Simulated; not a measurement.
# F6NaMnCs2, LDA: a self-consistent calculation at fixed positions

Program: an electronic-structure code (development build), plane waves with its own PAW datasets. The cell matches entry 1535062 of the Crystallography Open Database, at 1.022 times its volume per atom.

## Input

Lengths are in Å, energies in eV and positions fractional. Keys for the starting density, mixing and convergence are left out.

```yaml
crystal:
  lattice:
    - [0.0, 4.41212828, 4.41212828]
    - [4.41212828, 0.0, 4.41212828]
    - [4.41212828, 4.41212828, 0.0]
  atoms:
    - { symbol: F, position: [0.785, 0.215, 0.215] }
    - { symbol: F, position: [0.215, 0.785, 0.215] }
    - { symbol: F, position: [0.215, 0.785, 0.785] }
    - { symbol: F, position: [0.785, 0.215, 0.785] }
    - { symbol: F, position: [0.215, 0.215, 0.785] }
    - { symbol: F, position: [0.785, 0.785, 0.215] }
    - { symbol: Na, position: [0.5, 0.5, 0.5] }
    - { symbol: Mn, position: [0.0, 0.0, 0.0] }
    - { symbol: Cs, position: [0.25, 0.25, 0.25] }
    - { symbol: Cs, position: [0.75, 0.75, 0.75] }
kpoints:
  mp_grid: { grid: [4, 4, 4], shift: [0.0, 0.0, 0.0] }
magnetization:
  spin_polarized: true
scf:
  occupations: { method: gaussian, width: 0.0624 }
hamiltonian:
  pseudopotentials: { kind: paw }
  xc: lda
basis:
  ecutwfc: 420
```

## Result

- Free energy: -21090.0958 eV per cell, -2109.0096 eV per atom (its zero depends on the PAW datasets)
- Energy extrapolated to zero smearing: -21090.0877 eV per cell
- Valence electrons: 84
- k-points at the start of the run: 8
- Spin: collinear
- Total spin moment of the cell: about 4.0 μB

Electrons near each atom are the smooth valence density's integral over a sphere (radii in Å: F 0.96, Na 1.40, Mn 1.40, Cs 1.40). The spheres may overlap, only waves up to 11 Å⁻¹ are summed, and the values aren't ionic charges. The spin moments are the program's own, from other spheres that don't overlap.

| Atom | Electrons | Spin moment, μB |
|---|---|---|
| F 1 | 6.69 | 0.05 |
| F 2 | 6.69 | 0.05 |
| F 3 | 6.69 | 0.05 |
| F 4 | 6.69 | 0.05 |
| F 5 | 6.69 | 0.05 |
| F 6 | 6.69 | 0.05 |
| Na 7 | 8.21 | 0.01 |
| Mn 8 | 15.55 | 3.16 |
| Cs 9 | 6.68 | 0.00 |
| Cs 10 | 6.68 | 0.00 |

Long-wave Fourier components of the smooth valence density, as its integral over the cell times exp(-iG·r), in electrons:

| h k l | d, Å | Re | Im |
|---|---|---|---|
| 0 0 1 | 5.095 | 13.5 | 0.00 |
| 0 1 0 | 5.095 | 13.5 | 0.00 |
| 1 0 0 | 5.095 | 13.5 | 0.00 |
| 1 1 1 | 5.095 | 13.5 | 0.00 |
| 0 1 1 | 4.412 | 23.1 | 0.00 |
| 1 0 1 | 4.412 | 23.1 | 0.00 |
| 1 1 0 | 4.412 | 23.1 | 0.00 |
| 0 1 -1 | 3.120 | 14.5 | 0.00 |
| 1 0 -1 | 3.120 | 14.5 | 0.00 |
| 1 1 2 | 3.120 | 14.5 | 0.00 |
| 1 2 1 | 3.120 | 14.5 | 0.00 |
| 1 -1 0 | 3.120 | 14.5 | 0.00 |
| 2 1 1 | 3.120 | 14.5 | 0.00 |
| 0 1 2 | 2.661 | 1.33 | 0.00 |

This state isn't known to be the ground state.
